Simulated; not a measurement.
# C2H4Br2F2, a composed functional: a self-consistent calculation at fixed positions

Program: an electronic-structure code (development build), plane waves with its own PAW datasets. The cell is a known structure type with other elements put in, at an estimated volume. It was generated, and needn't be a real material.

## Input

Lengths are in Å, energies in eV and positions fractional. Keys for the starting density, mixing and convergence are left out.

```yaml
crystal:
  lattice:
    - [7.075141, 0.0, 0.0]
    - [0.0, 4.336184, 0.0]
    - [-1.639798, 0.0, 4.986021]
  atoms:
    - { symbol: C, position: [0.1916, 0.8602, 0.3506] }
    - { symbol: C, position: [0.8084, 0.3602, 0.6494] }
    - { symbol: H, position: [0.15, 0.6089, 0.292] }
    - { symbol: H, position: [0.85, 0.1089, 0.708] }
    - { symbol: H, position: [0.265, 0.894, 0.572] }
    - { symbol: H, position: [0.735, 0.394, 0.428] }
    - { symbol: Br, position: [0.3661, 0.9939, 0.1699] }
    - { symbol: Br, position: [0.6339, 0.4939, 0.8301] }
    - { symbol: F, position: [0.014, 0.0425, 0.2628] }
    - { symbol: F, position: [0.986, 0.5425, 0.7372] }
kpoints:
  mp_grid: { grid: [3, 4, 4], shift: [0.0, 0.5, 0.0] }
magnetization:
  spin_polarized: false
scf:
  occupations: { method: fermi_dirac, width: 0.1203 }
  lower_state_search: "off"
hamiltonian:
  pseudopotentials: { kind: paw }
  xc: { exchange: { rpbe: 0.11, b88: 0.89 }, correlation: vwn5 }
basis:
  ecutwfc: 420
```

## Result

- Free energy: -7886.8004 eV per cell, -788.6800 eV per atom (its zero depends on the PAW datasets)
- Energy extrapolated to zero smearing: -7886.8004 eV per cell
- Valence electrons: 40
- k-points at the start of the run: 14
- Spin: not polarised

Electrons near each atom are the smooth valence density's integral over a sphere (radii in Å: C 1.06, H 0.66, Br 1.40, F 0.96). The spheres may overlap, only waves up to 11 Å⁻¹ are summed, and the values aren't ionic charges.

| Atom | Electrons |
|---|---|
| C 1 | 4.46 |
| C 2 | 4.46 |
| H 3 | 0.82 |
| H 4 | 0.82 |
| H 5 | 0.85 |
| H 6 | 0.85 |
| Br 7 | 6.29 |
| Br 8 | 6.29 |
| F 9 | 6.78 |
| F 10 | 6.78 |

Long-wave Fourier components of the smooth valence density, as its integral over the cell times exp(-iG·r), in electrons:

| h k l | d, Å | Re | Im |
|---|---|---|---|
| 1 0 0 | 6.721 | 8.90 | 0.00 |
| 0 0 1 | 4.986 | -1.83 | 0.00 |
| 1 0 -1 | 4.783 | 7.17 | 0.00 |
| 1 1 0 | 3.644 | 5.40 | -9.91 |
| 1 -1 0 | 3.644 | -5.40 | -9.91 |
| 1 0 1 | 3.514 | -14.4 | 0.00 |
| 2 0 0 | 3.361 | 4.97 | 0.00 |
| 2 0 -1 | 3.306 | 2.01 | 0.00 |
| 0 1 1 | 3.272 | 0.73 | -17.5 |
| 0 1 -1 | 3.272 | -0.73 | 17.5 |
| 1 1 -1 | 3.212 | -1.38 | 7.40 |
| 1 -1 -1 | 3.212 | 1.38 | 7.40 |
| 1 1 1 | 2.730 | -4.01 | -6.85 |
| 1 -1 1 | 2.730 | 4.01 | -6.85 |

This state isn't known to be the ground state.
